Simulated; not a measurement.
# Re4Ti3, a composed functional: a self-consistent calculation at fixed positions

Program: an electronic-structure code (development build), plane waves with its own PAW datasets. The cell is a crystal's, with a point defect. It was generated, and needn't be a real material.

## Input

Lengths are in Å, energies in eV and positions fractional. Keys for the starting density, mixing and convergence are left out.

```yaml
crystal:
  lattice:
    - [6.14338, 0.064374, -0.053272]
    - [0.064374, 6.285227, 0.015148]
    - [-0.026636, 0.007574, 3.10065]
  atoms:
    - { symbol: Re, position: [0.028152, 0.997432, 0.036569] }
    - { symbol: Re, position: [0.013319, 0.521076, 0.967877] }
    - { symbol: Re, position: [0.499437, 0.975785, 0.973701] }
    - { symbol: Re, position: [0.488705, 0.522394, 0.004271] }
    - { symbol: Ti, position: [0.277107, 0.264235, 0.432451] }
    - { symbol: Ti, position: [0.75471, 0.263952, 0.443724] }
    - { symbol: Ti, position: [0.735963, 0.779259, 0.518746] }
kpoints:
  mp_grid: { grid: [3, 3, 6], shift: [0.0, 0.5, 0.5] }
magnetization:
  spin_polarized: false
scf:
  occupations: { method: fermi_dirac }
  lower_state_search: "off"
hamiltonian:
  pseudopotentials: { kind: paw }
  xc: { exchange: r2scan, correlation: pbesol }
basis:
  ecutwfc: 500
```

## Result

- Free energy: -51094.4931 eV per cell, -7299.2133 eV per atom (its zero depends on the PAW datasets)
- Energy extrapolated to zero smearing: -51094.3436 eV per cell
- Valence electrons: 96
- k-points at the start of the run: 27
- Spin: not polarised

Electrons near each atom are the smooth valence density's integral over a sphere (radii in Å: Re 1.40, Ti 1.40). The spheres may overlap, only waves up to 11 Å⁻¹ are summed, and the values aren't ionic charges.

| Atom | Electrons |
|---|---|
| Re 1 | 13.52 |
| Re 2 | 13.52 |
| Re 3 | 13.76 |
| Re 4 | 13.68 |
| Ti 5 | 11.30 |
| Ti 6 | 11.08 |
| Ti 7 | 11.46 |

Long-wave Fourier components of the smooth valence density, as its integral over the cell times exp(-iG·r), in electrons:

| h k l | d, Å | Re | Im |
|---|---|---|---|
| 0 1 0 | 6.284 | 0.15 | -4.91 |
| 1 0 0 | 6.142 | -2.61 | 6.29 |
| 1 1 0 | 4.439 | -8.83 | 0.28 |
| 1 -1 0 | 4.347 | 8.58 | 2.56 |
| 0 2 0 | 3.142 | 11.6 | 3.68 |
| 0 0 1 | 3.100 | 12.3 | -3.94 |
| 2 0 0 | 3.071 | 11.3 | -1.46 |
| 1 2 0 | 2.821 | -1.03 | -11.4 |
| 1 0 -1 | 2.787 | 2.46 | -8.57 |
| 0 1 1 | 2.786 | -6.58 | 7.94 |
| 2 1 0 | 2.782 | 3.65 | 6.92 |
| 0 1 -1 | 2.775 | 6.11 | 10.2 |
| 1 -2 0 | 2.774 | 4.45 | -6.47 |
| 1 0 1 | 2.748 | -0.35 | -10.2 |

This state isn't known to be the ground state.
